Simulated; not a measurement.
# ReSe, a composed functional: a self-consistent calculation at fixed positions

Program: an electronic-structure code (development build), plane waves with its own PAW datasets. The cell is a known structure type with other elements put in, then strained and with its atoms displaced. It was generated, and needn't be a real material.

## Input

Lengths are in Å, energies in eV and positions fractional. Keys for the starting density, mixing and convergence are left out.

```yaml
crystal:
  lattice:
    - [-0.014228, 2.708634, 2.717744]
    - [2.712571, -0.017153, 2.720669]
    - [2.711247, 2.710235, -0.01583]
  atoms:
    - { symbol: Re, position: [0.45127, 0.43944, 0.530292] }
    - { symbol: Se, position: [0.954918, 0.986806, 0.97011] }
kpoints:
  mp_grid: { grid: [6, 6, 6], shift: [0.5, 0.5, 0.5] }
magnetization:
  spin_polarized: false
scf:
  occupations: { method: gaussian, width: 0.0202 }
  lower_state_search: "off"
hamiltonian:
  pseudopotentials: { kind: paw }
  xc: { exchange: r2scan, correlation: pbesol }
basis:
  ecutwfc: 500
```

## Result

- Free energy: -16374.5877 eV per cell, -8187.2939 eV per atom (its zero depends on the PAW datasets)
- Energy extrapolated to zero smearing: -16374.5870 eV per cell
- Valence electrons: 31
- k-points at the start of the run: 108
- Spin: not polarised

Electrons near each atom are the smooth valence density's integral over a sphere (radii in Å: Re 1.40, Se 1.40). The spheres may overlap, only waves up to 11 Å⁻¹ are summed, and the values aren't ionic charges.

| Atom | Electrons |
|---|---|
| Re 1 | 13.40 |
| Se 2 | 15.24 |

Long-wave Fourier components of the smooth valence density, as its integral over the cell times exp(-iG·r), in electrons:

| h k l | d, Å | Re | Im |
|---|---|---|---|
| 0 1 0 | 3.151 | 3.13 | -2.37 |
| 0 0 1 | 3.148 | 2.49 | 3.84 |
| 1 0 0 | 3.146 | 2.48 | 0.51 |
| 1 1 1 | 3.124 | 1.90 | 1.78 |
| 1 1 0 | 2.727 | 15.2 | 8.32 |
| 0 1 1 | 2.719 | 17.0 | 4.09 |
| 1 0 1 | 2.718 | 16.3 | 5.41 |
| 0 1 -1 | 1.932 | 11.1 | 1.58 |
| 1 0 -1 | 1.930 | 11.3 | 2.79 |
| 1 -1 0 | 1.928 | 11.6 | 1.17 |
| 1 2 1 | 1.921 | 8.72 | 7.73 |
| 2 1 1 | 1.919 | 7.94 | 8.59 |
| 1 1 2 | 1.917 | 9.56 | 6.30 |
| 1 1 -1 | 1.648 | 4.24 | -1.18 |

This state isn't known to be the ground state.
